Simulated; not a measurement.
# ZnWO6Sr2, a composed functional: a self-consistent calculation at fixed positions

Program: an electronic-structure code (development build), plane waves with its own PAW datasets. The cell is strained, with displaced atoms. It was generated, and needn't be a real material.

## Input

Lengths are in Å, energies in eV and positions fractional. Keys for the starting density, mixing and convergence are left out.

```yaml
crystal:
  lattice:
    - [-0.003196, 3.903915, 3.905177]
    - [3.891695, -0.001465, 3.903446]
    - [3.876158, 3.886647, 0.014072]
  atoms:
    - { symbol: Zn, position: [0.508988, 0.512128, 0.474232] }
    - { symbol: W, position: [0.985046, 0.008942, 0.026725] }
    - { symbol: O, position: [0.711225, 0.283228, 0.287689] }
    - { symbol: O, position: [0.268018, 0.732775, 0.29] }
    - { symbol: O, position: [0.249943, 0.749122, 0.743868] }
    - { symbol: O, position: [0.732463, 0.266013, 0.754962] }
    - { symbol: O, position: [0.219293, 0.249364, 0.751278] }
    - { symbol: O, position: [0.761564, 0.68307, 0.276585] }
    - { symbol: Sr, position: [0.275364, 0.229732, 0.232046] }
    - { symbol: Sr, position: [0.738333, 0.771968, 0.743085] }
kpoints:
  mp_grid: { grid: [4, 4, 4], shift: [0.0, 0.5, 0.5] }
magnetization:
  spin_polarized: false
scf:
  occupations: { method: cold, width: 0.0211 }
  lower_state_search: "off"
hamiltonian:
  pseudopotentials: { kind: paw }
  xc: { exchange: slater, correlation: pbe }
basis:
  ecutwfc: 420
```

## Result

- Free energy: -23349.2881 eV per cell, -2334.9288 eV per atom (its zero depends on the PAW datasets)
- Energy extrapolated to zero smearing: -23349.2881 eV per cell
- Valence electrons: 82
- k-points at the start of the run: 32
- Spin: not polarised

Electrons near each atom are the smooth valence density's integral over a sphere (radii in Å: Zn 1.40, W 1.40, O 0.95, Sr 1.40). The spheres may overlap, only waves up to 11 Å⁻¹ are summed, and the values aren't ionic charges.

| Atom | Electrons |
|---|---|
| Zn 1 | 14.74 |
| W 2 | 12.76 |
| O 3 | 5.78 |
| O 4 | 5.73 |
| O 5 | 5.60 |
| O 6 | 5.62 |
| O 7 | 5.68 |
| O 8 | 5.72 |
| Sr 9 | 8.09 |
| Sr 10 | 8.07 |

Long-wave Fourier components of the smooth valence density, as its integral over the cell times exp(-iG·r), in electrons:

| h k l | d, Å | Re | Im |
|---|---|---|---|
| 1 0 0 | 4.504 | -2.61 | 1.49 |
| 0 1 0 | 4.501 | -2.56 | -0.08 |
| 1 1 1 | 4.499 | -3.23 | -1.20 |
| 0 0 1 | 4.477 | -2.97 | -2.83 |
| 1 1 0 | 3.897 | 16.9 | -2.80 |
| 1 0 1 | 3.896 | 16.6 | 1.26 |
| 0 1 1 | 3.885 | 16.7 | -0.25 |
| 2 1 1 | 2.761 | 14.9 | -1.06 |
| 1 -1 0 | 2.758 | 14.0 | -2.16 |
| 1 2 1 | 2.756 | 15.1 | -4.24 |
| 0 1 -1 | 2.750 | 14.9 | -5.47 |
| 1 0 -1 | 2.747 | 14.2 | -2.90 |
| 1 1 2 | 2.744 | 14.6 | 5.04 |
| 2 0 1 | 2.354 | 3.25 | -0.59 |

This state isn't known to be the ground state.
